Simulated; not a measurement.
# Ca2Al4Ge4, PBE: a self-consistent calculation at fixed positions

Program: an electronic-structure code (development build), plane waves with its own PAW datasets. The cell is a crystal's, with a point defect. It was generated, and needn't be a real material.

## Input

Lengths are in Å, energies in eV and positions fractional. Keys for the starting density, mixing and convergence are left out.

```yaml
crystal:
  lattice:
    - [6.218476, 3.495185, -0.035787]
    - [-2.101422, 3.544716, 0.009846]
    - [4.120737, -0.027865, 7.103766]
  atoms:
    - { symbol: Ca, position: [0.00042, 0.991725, 0.998824] }
    - { symbol: Ca, position: [0.493065, 0.501641, 0.000594] }
    - { symbol: Al, position: [0.350893, 0.305149, 0.63193] }
    - { symbol: Al, position: [0.858335, 0.816266, 0.628703] }
    - { symbol: Ge, position: [0.147004, 0.181781, 0.362346] }
    - { symbol: Al, position: [0.652185, 0.684815, 0.368817] }
    - { symbol: Ge, position: [0.039384, 0.638197, 0.261344] }
    - { symbol: Ge, position: [0.537612, 0.134294, 0.264965] }
    - { symbol: Ge, position: [0.475905, 0.869352, 0.738502] }
    - { symbol: Al, position: [0.95893, 0.374238, 0.74689] }
kpoints:
  mp_grid: { grid: [3, 5, 3], shift: [0.5, 0.5, 0.0] }
magnetization:
  spin_polarized: false
scf:
  occupations: { method: fermi_dirac }
  lower_state_search: "off"
hamiltonian:
  pseudopotentials: { kind: paw }
  xc: pbe
basis:
  ecutwfc: 420
```

## Result

- Free energy: -22965.2611 eV per cell, -2296.5261 eV per atom (its zero depends on the PAW datasets)
- Energy extrapolated to zero smearing: -22965.2147 eV per cell
- Valence electrons: 88
- k-points at the start of the run: 23
- Spin: not polarised

Electrons near each atom are the smooth valence density's integral over a sphere (radii in Å: Ca 1.40, Al 1.40, Ge 1.40). The spheres may overlap, only waves up to 11 Å⁻¹ are summed, and the values aren't ionic charges.

| Atom | Electrons |
|---|---|
| Ca 1 | 8.51 |
| Ca 2 | 8.50 |
| Al 3 | 2.17 |
| Al 4 | 2.24 |
| Ge 5 | 13.04 |
| Al 6 | 2.19 |
| Ge 7 | 13.23 |
| Ge 8 | 13.20 |
| Ge 9 | 13.21 |
| Al 10 | 2.32 |

Long-wave Fourier components of the smooth valence density, as its integral over the cell times exp(-iG·r), in electrons:

| h k l | d, Å | Re | Im |
|---|---|---|---|
| 0 0 1 | 7.126 | 1.39 | -18.6 |
| 1 0 0 | 6.403 | -4.02 | -10.3 |
| 1 0 1 | 6.352 | -8.18 | -10.1 |
| 1 0 -1 | 3.972 | 1.83 | 19.1 |
| 0 1 0 | 3.962 | 11.1 | -1.14 |
| 0 1 -1 | 3.953 | 10.4 | 2.36 |
| 1 0 2 | 3.936 | 16.1 | 9.53 |
| 1 -1 1 | 3.603 | -10.8 | 0.23 |
| 2 0 1 | 3.566 | -10.3 | 1.37 |
| 0 0 2 | 3.563 | -21.7 | 11.4 |
| 1 1 0 | 3.532 | -9.79 | 1.35 |
| 1 -1 0 | 3.227 | -1.56 | -3.03 |
| 1 -1 2 | 3.204 | 34.9 | 12.2 |
| 2 0 0 | 3.201 | 36.6 | -14.6 |

This state isn't known to be the ground state.
